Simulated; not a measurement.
# TlS2CrSe2Ho2, r2SCAN: a self-consistent calculation at fixed positions

Program: an electronic-structure code (development build), plane waves with its own PAW datasets. The cell is a stack of two films. It was generated, and needn't be a real material.

## Input

Lengths are in Å, energies in eV and positions fractional. Keys for the starting density, mixing and convergence are left out.

```yaml
crystal:
  lattice:
    - [3.866469, 0.102549, 0.007841]
    - [-2.152206, -8.408363, -0.107223]
    - [0.013173, 0.081274, 6.239889]
  atoms:
    - { symbol: Tl, position: [0.324189, 0.66239, 0.128153] }
    - { symbol: S, position: [0.675185, 0.325713, 0.045777] }
    - { symbol: Cr, position: [0.079773, 0.154744, 0.220301], spin: 3.0 }
    - { symbol: S, position: [0.496603, 0.028043, 0.346829] }
    - { symbol: Se, position: [0.843285, 0.780112, 0.623147] }
    - { symbol: Se, position: [0.194761, 0.423272, 0.860771] }
    - { symbol: Ho, position: [0.696009, 0.466096, 0.51794], spin: -4.0 }
    - { symbol: Ho, position: [0.014156, 0.079825, 0.772778], spin: 4.0 }
kpoints:
  mp_grid: { grid: [5, 2, 3], shift: [0.5, 0.5, 0.0] }
magnetization:
  spin_polarized: true
scf:
  occupations: { method: fermi_dirac, width: 0.0553 }
hamiltonian:
  pseudopotentials: { kind: paw }
  xc: r2scan
basis:
  ecutwfc: 500
```

## Result

- Free energy: -50276.8064 eV per cell, -6284.6008 eV per atom (its zero depends on the PAW datasets)
- Energy extrapolated to zero smearing: -50276.7681 eV per cell
- Valence electrons: 113
- k-points at the start of the run: 15
- Spin: collinear
- Total spin moment of the cell: about 3.6 μB

Electrons near each atom are the smooth valence density's integral over a sphere (radii in Å: Tl 1.40, S 1.32, Cr 1.40, Se 1.40, Ho 1.40). The spheres may overlap, only waves up to 11 Å⁻¹ are summed, and the values aren't ionic charges. The spin moments are the program's own, from other spheres that don't overlap.

| Atom | Electrons | Spin moment, μB |
|---|---|---|
| Tl 1 | 11.24 | -0.01 |
| S 2 | 5.44 | 0.01 |
| Cr 3 | 13.22 | 3.22 |
| S 4 | 5.34 | -0.06 |
| Se 5 | 15.09 | 0.01 |
| Se 6 | 15.40 | 0.07 |
| Ho 7 | 18.81 | -3.68 |
| Ho 8 | 18.86 | 3.50 |

Long-wave Fourier components of the smooth valence density, as its integral over the cell times exp(-iG·r), in electrons:

| h k l | d, Å | Re | Im |
|---|---|---|---|
| 0 1 0 | 8.346 | -8.39 | -12.0 |
| 0 0 1 | 6.238 | -5.11 | 15.8 |
| 0 1 -1 | 5.058 | 3.65 | -10.3 |
| 0 1 1 | 4.938 | 1.01 | -11.1 |
| 0 2 0 | 4.173 | 11.7 | -8.09 |
| 1 -1 0 | 3.807 | 28.7 | 6.92 |
| 1 0 0 | 3.720 | 21.6 | 2.16 |
| 0 2 -1 | 3.510 | 6.84 | -19.5 |
| 0 2 1 | 3.429 | -20.1 | 2.74 |
| 1 -1 1 | 3.263 | -9.47 | 47.6 |
| 1 -2 0 | 3.254 | 9.75 | 13.1 |
| 1 -1 -1 | 3.237 | -5.62 | 9.53 |
| 1 0 -1 | 3.199 | 11.7 | -47.5 |
| 1 0 1 | 3.192 | -2.99 | -12.2 |

This state isn't known to be the ground state. An open f shell has many self-consistent states, and a run often ends in a higher one.
